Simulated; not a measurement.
# Br4Se4, PBE: a self-consistent calculation at fixed positions

Program: an electronic-structure code (development build), plane waves with its own PAW datasets. The cell is a known structure type with other elements put in, then strained and with its atoms displaced. It was generated, and needn't be a real material.

## Input

Lengths are in Å, energies in eV and positions fractional. Keys for the starting density, mixing and convergence are left out.

```yaml
crystal:
  lattice:
    - [-14.302016, 0.44251, -0.496262]
    - [0.207808, -3.605911, 2.771592]
    - [-0.014858, 3.606776, 2.772711]
  atoms:
    - { symbol: Br, position: [0.837915, 0.937721, 0.051091] }
    - { symbol: Br, position: [0.156362, 0.046688, 0.942301] }
    - { symbol: Br, position: [0.663408, 0.462397, 0.562302] }
    - { symbol: Br, position: [0.336413, 0.557998, 0.441211] }
    - { symbol: Se, position: [0.952256, 0.160379, 0.411888] }
    - { symbol: Se, position: [0.048118, 0.391475, 0.201196] }
    - { symbol: Se, position: [0.547769, 0.686261, 0.914501] }
    - { symbol: Se, position: [0.449693, 0.891857, 0.703226] }
kpoints:
  mp_grid: { grid: [2, 4, 4], shift: [0.0, 0.0, 0.0] }
magnetization:
  spin_polarized: false
scf:
  occupations: { method: fermi_dirac }
  lower_state_search: "off"
hamiltonian:
  pseudopotentials: { kind: paw }
  xc: pbe
basis:
  ecutwfc: 420
```

## Result

- Free energy: -33008.7598 eV per cell, -4126.0950 eV per atom (its zero depends on the PAW datasets)
- Energy extrapolated to zero smearing: -33008.7597 eV per cell
- Valence electrons: 92
- k-points at the start of the run: 20
- Spin: not polarised

Electrons near each atom are the smooth valence density's integral over a sphere (radii in Å: Br 1.40, Se 1.40). The spheres may overlap, only waves up to 11 Å⁻¹ are summed, and the values aren't ionic charges.

| Atom | Electrons |
|---|---|
| Br 1 | 6.08 |
| Br 2 | 6.04 |
| Br 3 | 6.01 |
| Br 4 | 6.12 |
| Se 5 | 15.35 |
| Se 6 | 15.29 |
| Se 7 | 15.13 |
| Se 8 | 15.26 |

Long-wave Fourier components of the smooth valence density, as its integral over the cell times exp(-iG·r), in electrons:

| h k l | d, Å | Re | Im |
|---|---|---|---|
| 1 0 0 | 14.256 | 0.37 | -0.14 |
| 2 0 0 | 7.128 | 37.6 | 0.08 |
| 3 0 0 | 4.752 | 0.52 | -0.95 |
| 0 0 1 | 4.396 | 0.43 | 0.16 |
| 0 1 0 | 4.381 | 1.80 | 1.89 |
| 1 -1 0 | 4.301 | 1.71 | 37.5 |
| 1 0 -1 | 4.221 | -4.88 | 36.1 |
| 1 0 1 | 4.180 | -5.08 | -35.5 |
| 1 1 0 | 4.083 | 0.53 | -36.3 |
| 2 -1 0 | 3.897 | 3.06 | 17.2 |
| 2 0 -1 | 3.771 | 1.93 | -15.6 |
| 2 0 1 | 3.713 | -0.83 | -16.0 |
| 0 1 -1 | 3.601 | 21.9 | 1.50 |
| 2 1 0 | 3.587 | 0.65 | 16.8 |

This state isn't known to be the ground state.
